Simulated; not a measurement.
# Te2Cu3O6Br2, r2SCAN: a self-consistent calculation at fixed positions

Program: an electronic-structure code (development build), plane waves with its own PAW datasets. The cell is strained, with displaced atoms. It was generated, and needn't be a real material.

## Input

Lengths are in Å, energies in eV and positions fractional. Keys for the starting density, mixing and convergence are left out.

```yaml
crystal:
  lattice:
    - [-8.221076, -0.020336, -0.011447]
    - [-1.397714, -3.153594, 4.485461]
    - [-1.382145, 3.145192, 4.484406]
  atoms:
    - { symbol: Te, position: [0.75414, 0.681797, 0.657323] }
    - { symbol: Te, position: [0.241048, 0.33223, 0.348574] }
    - { symbol: Cu, position: [0.658673, 0.074184, 0.073019] }
    - { symbol: Cu, position: [0.353541, 0.920918, 0.903613] }
    - { symbol: O, position: [0.645705, 0.368253, 0.783748] }
    - { symbol: O, position: [0.359063, 0.232178, 0.628845] }
    - { symbol: O, position: [0.364456, 0.634371, 0.23079] }
    - { symbol: O, position: [0.634003, 0.771277, 0.381404] }
    - { symbol: Cu, position: [0.511259, 0.509215, 0.512066] }
    - { symbol: O, position: [0.361933, 0.127019, 0.150858] }
    - { symbol: O, position: [0.628402, 0.855449, 0.849972] }
    - { symbol: Br, position: [0.834305, 0.240259, 0.2169] }
    - { symbol: Br, position: [0.134196, 0.798785, 0.765162] }
kpoints:
  mp_grid: { grid: [3, 4, 4], shift: [0.0, 0.5, 0.0] }
magnetization:
  spin_polarized: false
scf:
  occupations: { method: fermi_dirac }
  lower_state_search: "off"
hamiltonian:
  pseudopotentials: { kind: paw }
  xc: r2scan
basis:
  ecutwfc: 500
```

## Result

- Free energy: -42874.4168 eV per cell, -3298.0321 eV per atom (its zero depends on the PAW datasets)
- Energy extrapolated to zero smearing: -42874.3547 eV per cell
- Valence electrons: 139
- k-points at the start of the run: 24
- Spin: not polarised

Electrons near each atom are the smooth valence density's integral over a sphere (radii in Å: Te 1.40, Cu 1.40, O 0.95, Br 1.40). The spheres may overlap, only waves up to 11 Å⁻¹ are summed, and the values aren't ionic charges.

| Atom | Electrons |
|---|---|
| Te 1 | 14.91 |
| Te 2 | 14.56 |
| Cu 3 | 18.86 |
| Cu 4 | 18.82 |
| O 5 | 5.75 |
| O 6 | 5.78 |
| O 7 | 5.67 |
| O 8 | 5.82 |
| Cu 9 | 19.02 |
| O 10 | 5.70 |
| O 11 | 5.86 |
| Br 12 | 6.11 |
| Br 13 | 6.05 |

Long-wave Fourier components of the smooth valence density, as its integral over the cell times exp(-iG·r), in electrons:

| h k l | d, Å | Re | Im |
|---|---|---|---|
| 1 0 0 | 7.856 | -52.9 | 2.58 |
| 0 1 0 | 5.156 | 4.79 | 2.14 |
| 0 0 1 | 5.155 | 0.03 | 3.90 |
| 1 1 0 | 4.700 | -9.92 | -3.05 |
| 1 0 1 | 4.680 | -7.47 | -0.76 |
| 1 1 1 | 4.510 | 12.8 | 2.21 |
| 0 1 1 | 4.487 | 24.1 | -0.16 |
| 1 0 -1 | 4.016 | 7.07 | 3.77 |
| 1 -1 0 | 4.004 | 7.96 | 1.38 |
| 2 0 0 | 3.928 | -24.3 | -2.62 |
| 2 1 1 | 3.513 | -6.95 | -2.19 |
| 1 -1 -1 | 3.479 | -80.4 | -0.51 |
| 2 1 0 | 3.423 | -13.5 | 6.25 |
| 2 0 1 | 3.408 | -11.8 | 4.43 |

This state isn't known to be the ground state.
